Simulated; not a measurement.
# Os2As4, r2SCAN: a self-consistent calculation at fixed positions

Program: an electronic-structure code (development build), plane waves with its own PAW datasets. The cell is a slab in vacuum. It was generated, and needn't be a real material.

## Input

Lengths are in Å, energies in eV and positions fractional. Keys for the starting density, mixing and convergence are left out.

```yaml
crystal:
  lattice:
    - [6.214346, 0.0, 0.0]
    - [-0.009951, -5.365321, 0.0]
    - [0.0, 0.0, 18.55311059]
  atoms:
    - { symbol: Os, position: [0.00723, 0.975285, 0.5418558] }
    - { symbol: Os, position: [0.494565, 0.496747, 0.45983588] }
    - { symbol: As, position: [0.371036, 0.142942, 0.53861696] }
    - { symbol: As, position: [0.639747, 0.805236, 0.53761506] }
    - { symbol: As, position: [0.141273, 0.664847, 0.4581442] }
    - { symbol: As, position: [0.879084, 0.329494, 0.45992676] }
kpoints:
  mp_grid: { grid: [3, 4, 1], shift: [0.0, 0.0, 0.0] }
magnetization:
  spin_polarized: false
scf:
  occupations: { method: cold, width: 0.2298 }
  lower_state_search: "off"
hamiltonian:
  pseudopotentials: { kind: paw }
  xc: r2scan
efield:
  axis: 3
  dipole_correction: true
basis:
  ecutwfc: 500
```

## Result

- Free energy: -42247.9876 eV per cell, -7041.3313 eV per atom (its zero depends on the PAW datasets)
- Energy extrapolated to zero smearing: -42247.9896 eV per cell
- Valence electrons: 92
- k-points at the start of the run: 7
- Spin: not polarised

Electrons near each atom are the smooth valence density's integral over a sphere (radii in Å: Os 1.40, As 1.40). The spheres may overlap, only waves up to 11 Å⁻¹ are summed, and the values aren't ionic charges.

| Atom | Electrons |
|---|---|
| Os 1 | 14.79 |
| Os 2 | 14.84 |
| As 3 | 14.11 |
| As 4 | 14.20 |
| As 5 | 14.25 |
| As 6 | 14.03 |

Long-wave Fourier components of the smooth valence density, as the integral over the cell of the density times exp(-iG·r), in electrons:

| h k l | d, Å | Re | Im |
|---|---|---|---|
| 0 0 1 | 18.553 | -87.8 | -0.35 |
| 0 0 2 | 9.277 | 76.2 | 0.62 |
| 1 0 0 | 6.214 | 0.37 | -1.66 |
| 0 0 3 | 6.184 | -59.3 | -0.74 |
| 1 0 1 | 5.893 | -0.65 | -0.35 |
| 1 0 -1 | 5.893 | 0.17 | 3.43 |
| 0 1 0 | 5.365 | -0.49 | 3.59 |
| 1 0 2 | 5.163 | 0.66 | 2.50 |
| 1 0 -2 | 5.163 | -0.88 | -4.92 |
| 0 1 1 | 5.154 | -0.48 | 9.27 |
| 0 1 -1 | 5.154 | 1.38 | -16.1 |
| 0 1 2 | 4.644 | 1.41 | -20.7 |
| 0 1 -2 | 4.644 | -2.09 | 26.5 |
| 0 0 4 | 4.638 | 40.1 | 0.69 |

This state isn't known to be the ground state.
